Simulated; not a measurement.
# Np2Mn4, PBE: a self-consistent calculation at fixed positions

Program: an electronic-structure code (development build), plane waves with its own PAW datasets. The cell matches entry 1523177 of the Crystallography Open Database, at 1.045 times its volume per atom.

## Input

Lengths are in Å, energies in eV and positions fractional. Keys for the starting density, mixing and convergence are left out.

```yaml
crystal:
  lattice:
    - [0.0, 3.668342, 3.668342]
    - [3.668342, 0.0, 3.668342]
    - [3.668342, 3.668342, 0.0]
  atoms:
    - { symbol: Np, position: [0.0, 0.0, 0.0] }
    - { symbol: Np, position: [0.25, 0.25, 0.25] }
    - { symbol: Mn, position: [0.625, 0.625, 0.625] }
    - { symbol: Mn, position: [0.125, 0.625, 0.625] }
    - { symbol: Mn, position: [0.625, 0.625, 0.125] }
    - { symbol: Mn, position: [0.625, 0.125, 0.625] }
kpoints:
  mp_grid: { grid: [4, 4, 4], shift: [0.0, 0.0, 0.0] }
magnetization:
  spin_polarized: false
scf:
  occupations: { method: fermi_dirac }
  lower_state_search: "off"
hamiltonian:
  pseudopotentials: { kind: paw }
  xc: pbe
basis:
  ecutwfc: 420
```

## Result

- Free energy: -44722.4270 eV per cell, -7453.7378 eV per atom (its zero depends on the PAW datasets)
- Energy extrapolated to zero smearing: -44722.0870 eV per cell
- Valence electrons: 90
- k-points at the start of the run: 8
- Spin: not polarised

Electrons near each atom are the smooth valence density's integral over a sphere (radii in Å: Np 1.40, Mn 1.40). The spheres may overlap, only waves up to 11 Å⁻¹ are summed, and the values aren't ionic charges.

| Atom | Electrons |
|---|---|
| Np 1 | 12.21 |
| Np 2 | 12.21 |
| Mn 3 | 14.70 |
| Mn 4 | 14.70 |
| Mn 5 | 14.70 |
| Mn 6 | 14.70 |

Long-wave Fourier components of the smooth valence density, as the integral over the cell of the density times exp(-iG·r), in electrons:

| h k l | d, Å | Re | Im |
|---|---|---|---|
| 0 1 0 | 4.236 | -7.86 | 7.86 |
| 1 0 0 | 4.236 | -7.86 | 7.86 |
| 1 1 1 | 4.236 | -7.86 | -7.86 |
| 0 0 1 | 4.236 | -7.86 | 7.86 |
| 1 -1 0 | 2.594 | 10.1 | 0.00 |
| 0 1 -1 | 2.594 | 10.1 | 0.00 |
| 1 0 -1 | 2.594 | 10.1 | 0.00 |
| 1 2 1 | 2.594 | 10.1 | 0.00 |
| 2 1 1 | 2.594 | 10.1 | 0.00 |
| 1 1 2 | 2.594 | 10.1 | 0.00 |
| 1 2 0 | 2.212 | 15.2 | 15.2 |
| 2 1 0 | 2.212 | 15.2 | 15.2 |
| 2 2 1 | 2.212 | 15.2 | -15.2 |
| 0 2 1 | 2.212 | 15.2 | 15.2 |

This state isn't known to be the ground state. Spin polarisation was switched off, and a magnetic state may lie much lower.
